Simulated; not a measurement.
# Zr2Si2, a composed functional: a self-consistent calculation at fixed positions

Program: an electronic-structure code (development build), plane waves with its own PAW datasets. The cell matches entry 1530135 of the Crystallography Open Database, at 0.979 times its volume per atom.

## Input

Lengths are in Å, energies in eV and positions fractional. Keys for the starting density, mixing and convergence are left out.

```yaml
crystal:
  lattice:
    - [3.737326, 0.0, 0.0]
    - [1.868663, -4.923361, 0.0]
    - [0.0, 0.0, -3.72144]
  atoms:
    - { symbol: Zr, position: [0.6456, 0.7088, 0.75] }
    - { symbol: Zr, position: [0.3544, 0.2912, 0.25] }
    - { symbol: Si, position: [0.9224, 0.1552, 0.75] }
    - { symbol: Si, position: [0.0776, 0.8448, 0.25] }
kpoints:
  mp_grid: { grid: [5, 4, 5], shift: [0.5, 0.5, 0.5] }
magnetization:
  spin_polarized: false
scf:
  occupations: { method: fermi_dirac }
  lower_state_search: "off"
hamiltonian:
  pseudopotentials: { kind: paw }
  xc: { exchange: rpw86, correlation: pbe }
basis:
  ecutwfc: 420
```

## Result

- Free energy: -9744.7635 eV per cell, -2436.1909 eV per atom (its zero depends on the PAW datasets)
- Energy extrapolated to zero smearing: -9744.7454 eV per cell
- Valence electrons: 32
- k-points at the start of the run: 30
- Spin: not polarised

Electrons near each atom are the smooth valence density's integral over a sphere (radii in Å: Zr 1.40, Si 1.40). The spheres may overlap, only waves up to 11 Å⁻¹ are summed, and the values aren't ionic charges.

| Atom | Electrons |
|---|---|
| Zr 1 | 10.18 |
| Zr 2 | 10.18 |
| Si 3 | 3.82 |
| Si 4 | 3.82 |

Long-wave Fourier components of the smooth valence density, as its integral over the cell times exp(-iG·r), in electrons:

| h k l | d, Å | Re | Im |
|---|---|---|---|
| 0 1 0 | 4.923 | -1.79 | 0.00 |
| 1 0 0 | 3.494 | -5.72 | 0.00 |
| 1 1 0 | 3.494 | -5.73 | 0.00 |
| 0 1 1 | 2.969 | -9.48 | 0.00 |
| 0 1 -1 | 2.969 | 9.48 | 0.00 |
| 1 0 1 | 2.547 | -8.08 | 0.00 |
| 1 0 -1 | 2.547 | 8.08 | 0.00 |
| 1 1 1 | 2.547 | 8.08 | 0.00 |
| 1 1 -1 | 2.547 | -8.08 | 0.00 |
| 1 -1 0 | 2.466 | 8.39 | 0.00 |
| 1 2 0 | 2.466 | 8.39 | 0.00 |
| 0 2 0 | 2.462 | -8.24 | 0.00 |
| 1 2 1 | 2.056 | 2.75 | 0.00 |
| 1 2 -1 | 2.056 | -2.75 | 0.00 |

This state isn't known to be the ground state.
